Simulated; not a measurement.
# Er2Ir2, r2SCAN: a self-consistent calculation at fixed positions

Program: an electronic-structure code (development build), plane waves with its own PAW datasets. The cell is a known structure type with other elements put in, at an estimated volume. It was generated, and needn't be a real material.

## Input

Lengths are in Å, energies in eV and positions fractional. Keys for the starting density, mixing and convergence are left out.

```yaml
crystal:
  lattice:
    - [3.473932, 0.0, 0.0]
    - [1.736966, -5.144275, 0.0]
    - [0.0, 0.0, -4.359071]
  atoms:
    - { symbol: Er, position: [0.135, 0.73, 0.75] }
    - { symbol: Er, position: [0.865, 0.27, 0.25] }
    - { symbol: Ir, position: [0.435, 0.13, 0.75] }
    - { symbol: Ir, position: [0.565, 0.87, 0.25] }
kpoints:
  mp_grid: { grid: [6, 4, 4], shift: [0.5, 0.0, 0.5] }
magnetization:
  spin_polarized: false
scf:
  occupations: { method: fermi_dirac }
  lower_state_search: standard
hamiltonian:
  pseudopotentials: { kind: paw }
  xc: r2scan
basis:
  ecutwfc: 500
```

## Result

- Free energy: -48092.4780 eV per cell, -12023.1195 eV per atom (its zero depends on the PAW datasets)
- Energy extrapolated to zero smearing: -48092.1281 eV per cell
- Valence electrons: 78
- k-points at the start of the run: 24
- Spin: not polarised

Electrons near each atom are the smooth valence density's integral over a sphere (radii in Å: Er 1.40, Ir 1.40). The spheres may overlap, only waves up to 11 Å⁻¹ are summed, and the values aren't ionic charges.

| Atom | Electrons |
|---|---|
| Er 1 | 20.25 |
| Er 2 | 20.25 |
| Ir 3 | 16.31 |
| Ir 4 | 16.31 |

Long-wave Fourier components of the smooth valence density, as the integral over the cell of the density times exp(-iG·r), in electrons:

| h k l | d, Å | Re | Im |
|---|---|---|---|
| 0 1 0 | 5.144 | 14.7 | 0.00 |
| 0 1 1 | 3.326 | -14.6 | 0.00 |
| 0 1 -1 | 3.326 | 14.6 | 0.00 |
| 1 0 0 | 3.291 | 0.39 | 0.00 |
| 1 1 0 | 3.291 | 0.39 | 0.00 |
| 1 0 1 | 2.627 | 26.7 | 0.00 |
| 1 0 -1 | 2.627 | -26.7 | 0.00 |
| 1 1 1 | 2.627 | -26.7 | 0.00 |
| 1 1 -1 | 2.627 | 26.7 | 0.00 |
| 0 2 0 | 2.572 | -26.3 | 0.00 |
| 1 2 0 | 2.441 | -25.9 | 0.00 |
| 1 -1 0 | 2.441 | -25.9 | 0.00 |
| 0 2 1 | 2.215 | 19.1 | 0.00 |
| 0 2 -1 | 2.215 | -19.1 | 0.00 |

This state isn't known to be the ground state. Spin polarisation was switched off, and a magnetic state may lie much lower.
